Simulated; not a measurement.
# Zn2GaCuSe4, LDA: a self-consistent calculation at fixed positions

Program: an electronic-structure code (development build), plane waves with its own PAW datasets. The cell is disordered. It was generated, and needn't be a real material.

## Input

Lengths are in Å, energies in eV and positions fractional. Keys for the starting density, mixing and convergence are left out.

```yaml
crystal:
  lattice:
    - [5.427525, 0.064776, -0.544236]
    - [1.569857, 6.645277, -0.36931]
    - [0.013874, -0.275477, 5.100772]
  atoms:
    - { symbol: Zn, position: [0.458632, 0.700026, 0.021093] }
    - { symbol: Zn, position: [0.544057, 0.119417, 0.106205] }
    - { symbol: Ga, position: [0.252381, 0.835791, 0.51719] }
    - { symbol: Cu, position: [0.404535, 0.393486, 0.584447] }
    - { symbol: Se, position: [0.719058, 0.98601, 0.60139] }
    - { symbol: Se, position: [0.832026, 0.577118, 0.6448] }
    - { symbol: Se, position: [0.068997, 0.202, 0.82488] }
    - { symbol: Se, position: [0.042743, 0.558953, 0.163997] }
kpoints:
  mp_grid: { grid: [4, 3, 4], shift: [0.5, 0.0, 0.5] }
magnetization:
  spin_polarized: false
scf:
  occupations: { method: gaussian, width: 0.0488 }
  lower_state_search: "off"
hamiltonian:
  pseudopotentials: { kind: paw }
  xc: lda
basis:
  ecutwfc: 420
```

## Result

- Free energy: -38284.9927 eV per cell, -4785.6241 eV per atom (its zero depends on the PAW datasets)
- Energy extrapolated to zero smearing: -38284.9881 eV per cell
- Valence electrons: 120
- k-points at the start of the run: 24
- Spin: not polarised

Electrons near each atom are the smooth valence density's integral over a sphere (radii in Å: Zn 1.40, Ga 1.40, Cu 1.40, Se 1.40). The spheres may overlap, only waves up to 11 Å⁻¹ are summed, and the values aren't ionic charges.

| Atom | Electrons |
|---|---|
| Zn 1 | 10.94 |
| Zn 2 | 10.87 |
| Ga 3 | 11.71 |
| Cu 4 | 18.07 |
| Se 5 | 14.82 |
| Se 6 | 14.78 |
| Se 7 | 14.78 |
| Se 8 | 14.77 |

Long-wave Fourier components of the smooth valence density, as its integral over the cell times exp(-iG·r), in electrons:

| h k l | d, Å | Re | Im |
|---|---|---|---|
| 0 1 0 | 6.605 | -10.9 | 1.45 |
| 1 0 0 | 5.274 | -4.44 | -4.71 |
| 0 0 1 | 5.066 | -13.6 | 21.5 |
| 1 1 0 | 4.702 | -13.0 | 10.8 |
| 0 1 -1 | 4.195 | -10.2 | -6.35 |
| 0 1 1 | 3.865 | 11.2 | -1.46 |
| 1 0 -1 | 3.797 | 11.7 | -6.17 |
| 1 -1 0 | 3.714 | -6.33 | 6.75 |
| 1 1 -1 | 3.687 | -20.0 | -18.8 |
| 1 0 1 | 3.525 | -1.93 | 0.33 |
| 0 2 0 | 3.303 | 9.23 | -12.6 |
| 1 1 1 | 3.247 | 3.52 | -13.1 |
| 1 2 0 | 3.156 | 22.7 | 5.59 |
| 1 -1 -1 | 3.002 | -5.09 | -14.1 |

This state isn't known to be the ground state.
